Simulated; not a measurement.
# Pt4Sb4Fe4, PBE: a self-consistent calculation at fixed positions

Program: an electronic-structure code (development build), plane waves with its own PAW datasets. The cell is strained, with displaced atoms. It was generated, and needn't be a real material.

## Input

Lengths are in Å, energies in eV and positions fractional. Keys for the starting density, mixing and convergence are left out.

```yaml
crystal:
  lattice:
    - [6.31677, 0.009465, 0.006814]
    - [0.009465, 6.318808, 0.005429]
    - [0.006814, 0.005429, 6.342972]
  atoms:
    - { symbol: Pt, position: [0.998755, 0.99917, 0.000596] }
    - { symbol: Pt, position: [0.496411, 0.002498, 0.506004] }
    - { symbol: Pt, position: [0.497147, 0.504724, 0.990397] }
    - { symbol: Pt, position: [0.983992, 0.500257, 0.496817] }
    - { symbol: Sb, position: [0.377689, 0.368883, 0.377175] }
    - { symbol: Sb, position: [0.119979, 0.625457, 0.861493] }
    - { symbol: Sb, position: [0.882528, 0.1258, 0.617404] }
    - { symbol: Sb, position: [0.631554, 0.869908, 0.118706] }
    - { symbol: Fe, position: [0.623685, 0.619587, 0.617436] }
    - { symbol: Fe, position: [0.883491, 0.384589, 0.121679] }
    - { symbol: Fe, position: [0.119418, 0.8742, 0.370812] }
    - { symbol: Fe, position: [0.383111, 0.127833, 0.88029] }
kpoints:
  mp_grid: { grid: [3, 3, 3], shift: [0.5, 0.5, 0.0] }
magnetization:
  spin_polarized: false
scf:
  occupations: { method: fermi_dirac, width: 0.0199 }
  lower_state_search: "off"
hamiltonian:
  pseudopotentials: { kind: paw }
  xc: pbe
basis:
  ecutwfc: 420
```

## Result

- Free energy: -93944.6197 eV per cell, -7828.7183 eV per atom (its zero depends on the PAW datasets)
- Energy extrapolated to zero smearing: -93944.5903 eV per cell
- Valence electrons: 196
- k-points at the start of the run: 14
- Spin: not polarised

Electrons near each atom are the smooth valence density's integral over a sphere (radii in Å: Pt 1.40, Sb 1.40, Fe 1.40). The spheres may overlap, only waves up to 11 Å⁻¹ are summed, and the values aren't ionic charges.

| Atom | Electrons |
|---|---|
| Pt 1 | 17.09 |
| Pt 2 | 17.06 |
| Pt 3 | 17.08 |
| Pt 4 | 17.14 |
| Sb 5 | 13.10 |
| Sb 6 | 13.14 |
| Sb 7 | 13.13 |
| Sb 8 | 13.12 |
| Fe 9 | 15.36 |
| Fe 10 | 15.29 |
| Fe 11 | 15.30 |
| Fe 12 | 15.29 |

Long-wave Fourier components of the smooth valence density, as its integral over the cell times exp(-iG·r), in electrons:

| h k l | d, Å | Re | Im |
|---|---|---|---|
| 0 0 1 | 6.343 | -0.67 | 1.07 |
| 0 1 0 | 6.319 | -1.13 | 0.41 |
| 1 0 0 | 6.317 | 1.15 | 1.72 |
| 1 0 1 | 4.481 | 0.07 | -7.10 |
| 0 1 1 | 4.480 | 0.77 | -3.86 |
| 1 1 0 | 4.474 | -1.44 | -4.65 |
| 0 1 -1 | 4.473 | 0.24 | -2.14 |
| 1 0 -1 | 4.471 | -0.74 | 5.34 |
| 1 -1 0 | 4.461 | 1.34 | -7.02 |
| 1 1 1 | 3.661 | 15.5 | -0.47 |
| 1 1 -1 | 3.651 | 16.9 | 3.79 |
| 1 -1 1 | 3.649 | 17.4 | 4.14 |
| 1 -1 -1 | 3.648 | 18.3 | 0.24 |
| 0 0 2 | 3.171 | 47.7 | 0.84 |

This state isn't known to be the ground state.
